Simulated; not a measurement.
# Tm4MnGe4Li2, PBE: a self-consistent calculation at fixed positions

Program: an electronic-structure code (development build), plane waves with its own PAW datasets. The cell is disordered. It was generated, and needn't be a real material.

## Input

Lengths are in Å, energies in eV and positions fractional. Keys for the starting density, mixing and convergence are left out.

```yaml
crystal:
  lattice:
    - [5.259288, 0.375016, -0.796493]
    - [-2.5699, 6.278226, 1.878405]
    - [-0.319467, -0.54832, 5.929977]
  atoms:
    - { symbol: Tm, position: [0.111196, 0.855221, 0.648329] }
    - { symbol: Tm, position: [0.557417, 0.208528, 0.861467] }
    - { symbol: Tm, position: [0.524551, 0.692349, 0.020952] }
    - { symbol: Tm, position: [0.105003, 0.408678, 0.687027] }
    - { symbol: Mn, position: [0.305709, 0.908169, 0.232212] }
    - { symbol: Ge, position: [0.122299, 0.339521, 0.262313] }
    - { symbol: Ge, position: [0.785599, 0.039722, 0.345451] }
    - { symbol: Ge, position: [0.929493, 0.555695, 0.98927] }
    - { symbol: Ge, position: [0.948049, 0.029515, 0.931866] }
    - { symbol: Li, position: [0.566703, 0.548619, 0.4903] }
    - { symbol: Li, position: [0.6856, 0.34717, 0.280076] }
kpoints:
  mp_grid: { grid: [4, 3, 3], shift: [0.0, 0.0, 0.5] }
magnetization:
  spin_polarized: false
scf:
  occupations: { method: fermi_dirac }
  lower_state_search: "off"
hamiltonian:
  pseudopotentials: { kind: paw }
  xc: pbe
basis:
  ecutwfc: 420
```

## Result

- Free energy: -73130.7353 eV per cell, -6648.2487 eV per atom (its zero depends on the PAW datasets)
- Energy extrapolated to zero smearing: -73130.0781 eV per cell
- Valence electrons: 169
- k-points at the start of the run: 19
- Spin: not polarised

Electrons near each atom are the smooth valence density's integral over a sphere (radii in Å: Tm 1.40, Mn 1.40, Ge 1.40, Li 1.40). The spheres may overlap, only waves up to 11 Å⁻¹ are summed, and the values aren't ionic charges.

| Atom | Electrons |
|---|---|
| Tm 1 | 21.19 |
| Tm 2 | 21.16 |
| Tm 3 | 21.14 |
| Tm 4 | 21.22 |
| Mn 5 | 14.36 |
| Ge 6 | 13.26 |
| Ge 7 | 13.19 |
| Ge 8 | 13.40 |
| Ge 9 | 13.21 |
| Li 10 | 2.92 |
| Li 11 | 3.31 |

Long-wave Fourier components of the smooth valence density, as its integral over the cell times exp(-iG·r), in electrons:

| h k l | d, Å | Re | Im |
|---|---|---|---|
| 0 1 0 | 6.558 | 6.95 | -1.25 |
| 0 0 1 | 5.773 | 27.7 | 15.2 |
| 1 0 0 | 4.962 | 18.7 | -11.2 |
| 1 -1 0 | 4.718 | -13.9 | 10.8 |
| 0 1 1 | 4.681 | 0.18 | -3.28 |
| 1 -1 -1 | 4.197 | -18.9 | 3.22 |
| 1 0 -1 | 4.080 | -28.7 | 4.09 |
| 0 1 -1 | 4.053 | -13.8 | 14.0 |
| 1 0 1 | 3.510 | -17.0 | 30.5 |
| 1 1 0 | 3.475 | 5.44 | -0.13 |
| 0 2 0 | 3.279 | 3.24 | 16.8 |
| 1 -1 1 | 3.277 | 22.0 | -3.05 |
| 1 -2 0 | 3.232 | -7.23 | -29.9 |
| 1 -2 -1 | 3.163 | 9.24 | -15.0 |

This state isn't known to be the ground state.
